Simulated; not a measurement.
# Sb4As2S4, PBE with spin-orbit coupling: a self-consistent calculation at fixed positions

Program: an electronic-structure code (development build), plane waves with its own PAW datasets. The cell is strained, with displaced atoms. It was generated, and needn't be a real material.

## Input

Lengths are in Å, energies in eV and positions fractional. Keys for the starting density, mixing and convergence are left out.

```yaml
crystal:
  lattice:
    - [-0.000253, 4.010739, 0.001473]
    - [5.4459, -2.005712, -0.001097]
    - [-0.04715, 2.00117, -11.448886]
  atoms:
    - { symbol: Sb, position: [0.931452, 0.742821, 0.827314] }
    - { symbol: Sb, position: [0.065985, 0.299011, 0.16947] }
    - { symbol: Sb, position: [0.848763, 0.260805, 0.610519] }
    - { symbol: Sb, position: [0.213139, 0.792767, 0.393653] }
    - { symbol: As, position: [0.420573, 0.83403, 0.996752] }
    - { symbol: As, position: [0.597063, 0.249703, 0.024181] }
    - { symbol: S, position: [0.218032, 0.187418, 0.7567] }
    - { symbol: S, position: [0.79694, 0.843656, 0.246066] }
    - { symbol: S, position: [0.650814, 0.786827, 0.590245] }
    - { symbol: S, position: [0.461075, 0.24645, 0.405177] }
kpoints:
  mp_grid: { grid: [5, 4, 2], shift: [0.0, 0.5, 0.5] }
magnetization:
  noncollinear: true
  spin_orbit: true
scf:
  occupations: { method: gaussian, width: 0.0926 }
hamiltonian:
  pseudopotentials: { kind: paw_fr }
  xc: pbe
basis:
  ecutwfc: 420
```

## Result

- Free energy: -39269.1041 eV per cell, -3926.9104 eV per atom (its zero depends on the PAW datasets)
- Energy extrapolated to zero smearing: -39269.1041 eV per cell
- Valence electrons: 114
- k-points at the start of the run: 20
- Spin: spinor wavefunctions, with every site's spin moment under 0.01 μB

Electrons near each atom are the smooth valence density's integral over a sphere (radii in Å: Sb 1.40, As 1.40, S 1.32). The spheres may overlap, only waves up to 11 Å⁻¹ are summed, and the values aren't ionic charges.

| Atom | Electrons |
|---|---|
| Sb 1 | 12.92 |
| Sb 2 | 13.02 |
| Sb 3 | 12.85 |
| Sb 4 | 12.92 |
| As 5 | 14.02 |
| As 6 | 14.18 |
| S 7 | 5.29 |
| S 8 | 5.26 |
| S 9 | 5.19 |
| S 10 | 5.22 |

Long-wave Fourier components of the smooth valence density, as its integral over the cell times exp(-iG·r), in electrons:

| h k l | d, Å | Re | Im |
|---|---|---|---|
| 0 0 1 | 11.450 | 11.1 | -1.62 |
| 0 0 2 | 5.725 | 11.5 | -3.50 |
| 0 1 0 | 5.446 | 10.2 | -2.13 |
| 0 1 -1 | 4.926 | 6.74 | -1.53 |
| 0 1 1 | 4.910 | -3.32 | -1.33 |
| 0 1 -2 | 3.954 | 39.6 | -6.05 |
| 0 1 2 | 3.938 | -28.8 | 4.60 |
| 0 0 3 | 3.817 | 10.9 | -5.24 |
| 1 0 0 | 3.715 | 4.12 | 1.47 |
| 1 -1 1 | 3.714 | 5.32 | 1.61 |
| 1 -1 0 | 3.714 | -19.1 | -2.68 |
| 1 0 1 | 3.712 | -25.0 | 4.74 |
| 1 0 -1 | 3.378 | 0.63 | -3.06 |
| 1 -1 2 | 3.377 | 0.99 | -1.21 |

This state isn't known to be the ground state.
